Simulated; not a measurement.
# K2Fe4S6, a composed functional: a self-consistent calculation at fixed positions

Program: an electronic-structure code (development build), plane waves with its own PAW datasets. The cell is a slab in vacuum. It was generated, and needn't be a real material.

## Input

Lengths are in Å, energies in eV and positions fractional. Keys for the starting density, mixing and convergence are left out.

```yaml
crystal:
  lattice:
    - [9.166279, 0.0, 0.0]
    - [-1.138488, -6.989232, 0.0]
    - [0.0, 0.0, 20.55142755]
  atoms:
    - { symbol: K, position: [0.046153, 0.612839, 0.57671644] }
    - { symbol: K, position: [0.443178, 0.269343, 0.54749065] }
    - { symbol: Fe, position: [0.630947, 0.780794, 0.52100472] }
    - { symbol: Fe, position: [0.017575, 0.106059, 0.47848901] }
    - { symbol: Fe, position: [0.844599, 0.072837, 0.57810409] }
    - { symbol: Fe, position: [0.833803, 0.825874, 0.41359657] }
    - { symbol: S, position: [0.734795, 0.060727, 0.47318474] }
    - { symbol: S, position: [0.069049, 0.884389, 0.42284996] }
    - { symbol: S, position: [0.69989, 0.53862, 0.46890717] }
    - { symbol: S, position: [0.126692, 0.415052, 0.43633778] }
    - { symbol: S, position: [0.400187, 0.795518, 0.53232216] }
    - { symbol: S, position: [0.070451, 0.093027, 0.58640343] }
kpoints:
  mp_grid: { grid: [2, 3, 1], shift: [0.5, 0.0, 0.0] }
magnetization:
  spin_polarized: false
scf:
  occupations: { method: fermi_dirac, width: 0.0672 }
  lower_state_search: "off"
hamiltonian:
  pseudopotentials: { kind: paw }
  xc: { exchange: r2scan, correlation: pbesol }
efield:
  axis: 3
  dipole_correction: true
basis:
  ecutwfc: 500
```

## Result

- Free energy: -26498.2114 eV per cell, -2208.1843 eV per atom (its zero depends on the PAW datasets)
- Energy extrapolated to zero smearing: -26498.1151 eV per cell
- Valence electrons: 118
- k-points at the start of the run: 3
- Spin: not polarised

Electrons near each atom are the smooth valence density's integral over a sphere (radii in Å: K 1.40, Fe 1.40, S 1.32). The spheres may overlap, only waves up to 11 Å⁻¹ are summed, and the values aren't ionic charges.

| Atom | Electrons |
|---|---|
| K 1 | 7.79 |
| K 2 | 7.79 |
| Fe 3 | 15.76 |
| Fe 4 | 15.82 |
| Fe 5 | 15.60 |
| Fe 6 | 15.47 |
| S 7 | 5.35 |
| S 8 | 5.46 |
| S 9 | 5.26 |
| S 10 | 5.04 |
| S 11 | 5.23 |
| S 12 | 5.47 |

Long-wave Fourier components of the smooth valence density, as its integral over the cell times exp(-iG·r), in electrons:

| h k l | d, Å | Re | Im |
|---|---|---|---|
| 0 0 1 | 20.551 | -108 | 2.80 |
| 0 0 2 | 10.276 | 82.9 | -5.07 |
| 1 0 0 | 9.047 | 28.4 | 28.8 |
| 1 0 1 | 8.280 | -21.8 | -30.1 |
| 1 0 -1 | 8.280 | -26.0 | -22.7 |
| 0 1 0 | 6.989 | 32.7 | 11.6 |
| 0 0 3 | 6.851 | -49.2 | 6.42 |
| 1 0 2 | 6.790 | 9.04 | 27.3 |
| 1 0 -2 | 6.790 | 15.7 | 12.5 |
| 0 1 1 | 6.617 | -22.4 | -8.88 |
| 0 1 -1 | 6.617 | -37.1 | -11.8 |
| 1 -1 0 | 6.019 | 36.0 | 27.8 |
| 0 1 2 | 5.779 | 10.3 | 4.55 |
| 0 1 -2 | 5.779 | 33.6 | 9.16 |

This state isn't known to be the ground state.
